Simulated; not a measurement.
# Bi2Cd2I2S4, PBE: a self-consistent calculation at fixed positions

Program: an electronic-structure code (development build), plane waves with its own PAW datasets. The cell is a known structure type with other elements put in, then strained and with its atoms displaced. It was generated, and needn't be a real material.

## Input

Lengths are in Å, energies in eV and positions fractional. Keys for the starting density, mixing and convergence are left out.

```yaml
crystal:
  lattice:
    - [-0.042177, 4.17847, -0.009427]
    - [6.927151, -2.157948, -0.013511]
    - [0.185502, 0.021344, -10.006865]
  atoms:
    - { symbol: Bi, position: [0.214346, 0.557039, 0.324183] }
    - { symbol: Bi, position: [0.729227, 0.422408, 0.680729] }
    - { symbol: Cd, position: [0.071704, 0.980774, 0.494651] }
    - { symbol: Cd, position: [0.945994, 0.998553, 0.006088] }
    - { symbol: I, position: [0.345192, 0.728216, 0.90164] }
    - { symbol: I, position: [0.636002, 0.285427, 0.080208] }
    - { symbol: S, position: [0.903504, 0.842334, 0.253091] }
    - { symbol: S, position: [0.129548, 0.107318, 0.75372] }
    - { symbol: S, position: [0.401536, 0.718104, 0.545566] }
    - { symbol: S, position: [0.581228, 0.294676, 0.438061] }
kpoints:
  mp_grid: { grid: [5, 3, 2], shift: [0.5, 0.5, 0.0] }
magnetization:
  spin_polarized: false
scf:
  occupations: { method: fermi_dirac }
  lower_state_search: "off"
hamiltonian:
  pseudopotentials: { kind: paw }
  xc: pbe
basis:
  ecutwfc: 420
```

## Result

- Free energy: -59939.6059 eV per cell, -5993.9606 eV per atom (its zero depends on the PAW datasets)
- Energy extrapolated to zero smearing: -59939.6052 eV per cell
- Valence electrons: 128
- k-points at the start of the run: 16
- Spin: not polarised

Electrons near each atom are the smooth valence density's integral over a sphere (radii in Å: Bi 1.40, Cd 1.40, I 1.40, S 1.32). The spheres may overlap, only waves up to 11 Å⁻¹ are summed, and the values aren't ionic charges.

| Atom | Electrons |
|---|---|
| Bi 1 | 12.61 |
| Bi 2 | 12.54 |
| Cd 3 | 18.58 |
| Cd 4 | 18.61 |
| I 5 | 15.09 |
| I 6 | 15.09 |
| S 7 | 5.18 |
| S 8 | 5.11 |
| S 9 | 5.26 |
| S 10 | 5.25 |

Long-wave Fourier components of the smooth valence density, as its integral over the cell times exp(-iG·r), in electrons:

| h k l | d, Å | Re | Im |
|---|---|---|---|
| 0 0 1 | 10.006 | 4.66 | -0.18 |
| 0 1 0 | 6.904 | 12.0 | 2.29 |
| 0 1 1 | 5.740 | 5.29 | -1.62 |
| 0 1 -1 | 5.627 | 9.57 | -3.47 |
| 0 0 2 | 5.003 | 29.6 | 2.76 |
| 0 1 2 | 4.093 | 9.94 | -0.08 |
| 1 -1 0 | 4.021 | 7.24 | -8.27 |
| 0 1 -2 | 4.011 | 57.7 | 0.58 |
| 1 0 0 | 3.977 | 13.8 | -3.30 |
| 1 -1 -1 | 3.733 | -8.63 | 12.4 |
| 1 -1 1 | 3.729 | -3.22 | 10.6 |
| 1 0 1 | 3.709 | -7.36 | 7.70 |
| 1 0 -1 | 3.682 | -5.53 | 16.1 |
| 0 2 0 | 3.452 | 13.0 | 7.33 |

This state isn't known to be the ground state.
